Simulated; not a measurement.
# ScCu, PBE0: a self-consistent calculation at fixed positions

Program: an electronic-structure code (development build), plane waves with its own PAW datasets. The cell matches entry 1523972 of the Crystallography Open Database, at 1.001 times its volume per atom.

## Input

Lengths are in Å, energies in eV and positions fractional. Keys for the starting density, mixing and convergence are left out.

```yaml
crystal:
  lattice:
    - [3.257164, 0.0, 0.0]
    - [0.0, 3.257164, 0.0]
    - [0.0, 0.0, 3.257164]
  atoms:
    - { symbol: Sc, position: [0.5, 0.5, 0.5] }
    - { symbol: Cu, position: [0.0, 0.0, 0.0] }
kpoints:
  mp_grid: { grid: [4, 4, 4], shift: [0, 0, 0] }
magnetization:
  spin_polarized: false
scf:
  occupations: { method: fermi_dirac, width: 0.0182 }
hamiltonian:
  pseudopotentials: { kind: paw }
  xc: pbe0
basis:
  ecutwfc: 420
```

## Result

The hybrid ran on the mesh above. Its free energy and density were then corrected to a 6×6×6 mesh, by adding the change that a PBE run showed between the two meshes.

- Free energy: -8760.9134 eV per cell, -4380.4567 eV per atom (its zero depends on the PAW datasets)
- Valence electrons: 30
- k-points at the start of the run: 10
- Spin: not polarised

Electrons near each atom are the smooth valence density's integral over a sphere (radii in Å: Sc 1.40, Cu 1.40). The spheres may overlap, only waves up to 11 Å⁻¹ are summed, and the values aren't ionic charges.

| Atom | Electrons |
|---|---|
| Sc 1 | 9.47 |
| Cu 2 | 18.57 |

Long-wave Fourier components of the smooth valence density, as its integral over the cell times exp(-iG·r), in electrons:

| h k l | d, Å | Re | Im |
|---|---|---|---|
| 0 0 1 | 3.257 | 8.51 | 0.00 |
| 0 1 0 | 3.257 | 8.51 | 0.00 |
| 1 0 0 | 3.257 | 8.51 | 0.00 |
| 0 1 1 | 2.303 | 17.4 | 0.00 |
| 0 1 -1 | 2.303 | 17.4 | 0.00 |
| 1 0 1 | 2.303 | 17.4 | 0.00 |
| 1 0 -1 | 2.303 | 17.4 | 0.00 |
| 1 1 0 | 2.303 | 17.4 | 0.00 |
| 1 -1 0 | 2.303 | 17.4 | 0.00 |
| 1 1 1 | 1.881 | 6.99 | 0.00 |
| 1 1 -1 | 1.881 | 6.99 | 0.00 |
| 1 -1 1 | 1.881 | 6.99 | 0.00 |
| 1 -1 -1 | 1.881 | 6.99 | 0.00 |
| 0 0 2 | 1.629 | 12.3 | 0.00 |

This state isn't known to be the ground state.
